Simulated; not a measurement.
# Ga2Ag, HSE06: a self-consistent calculation at fixed positions

Program: an electronic-structure code (development build), plane waves with its own PAW datasets. The cell is a known structure type with other elements put in, then strained and with its atoms displaced. It was generated, and needn't be a real material.

## Input

Lengths are in Å, energies in eV and positions fractional. Keys for the starting density, mixing and convergence are left out.

```yaml
crystal:
  lattice:
    - [3.003287, -0.013642, 0.047185]
    - [-0.013642, 2.915033, -0.015743]
    - [0.097354, -0.032482, 6.096159]
  atoms:
    - { symbol: Ga, position: [0.475655, 0.591739, 0.29937] }
    - { symbol: Ga, position: [0.478863, 0.518317, 0.725138] }
    - { symbol: Ag, position: [0.062208, 0.965988, 0.980367] }
kpoints:
  mp_grid: { grid: [4, 5, 2], shift: [0, 0, 0] }
magnetization:
  spin_polarized: false
scf:
  occupations: { method: fermi_dirac }
hamiltonian:
  pseudopotentials: { kind: paw }
  xc: hse06
basis:
  ecutwfc: 420
```

## Result

The hybrid ran on the mesh above. Its free energy and density were then corrected to a 6×6×3 mesh, by adding the change that a PBE run showed between the two meshes.

- Free energy: -15160.3351 eV per cell, -5053.4450 eV per atom (its zero depends on the PAW datasets)
- Valence electrons: 45
- k-points at the start of the run: 22
- Spin: not polarised

Electrons near each atom are the smooth valence density's integral over a sphere (radii in Å: Ga 1.40, Ag 1.40). The spheres may overlap, only waves up to 11 Å⁻¹ are summed, and the values aren't ionic charges.

| Atom | Electrons |
|---|---|
| Ga 1 | 11.89 |
| Ga 2 | 12.13 |
| Ag 3 | 18.39 |

Long-wave Fourier components of the smooth valence density, as its integral over the cell times exp(-iG·r), in electrons:

| h k l | d, Å | Re | Im |
|---|---|---|---|
| 0 0 1 | 6.094 | 11.5 | 2.52 |
| 0 0 2 | 3.047 | -3.70 | 5.64 |
| 1 0 0 | 3.002 | -6.27 | -7.43 |
| 0 1 0 | 2.915 | -4.25 | 8.53 |
| 1 0 1 | 2.727 | 15.1 | -2.88 |
| 1 0 -1 | 2.660 | 13.9 | -4.79 |
| 0 1 -1 | 2.640 | 11.4 | 1.04 |
| 0 1 1 | 2.619 | 17.5 | 0.70 |
| 1 0 2 | 2.173 | 22.4 | -1.45 |
| 0 1 -2 | 2.117 | 22.7 | -2.99 |
| 1 0 -2 | 2.105 | 19.3 | -1.55 |
| 1 -1 0 | 2.101 | 19.7 | 1.54 |
| 0 1 2 | 2.095 | 17.6 | -1.35 |
| 1 1 0 | 2.082 | 22.3 | -4.37 |

This state isn't known to be the ground state.
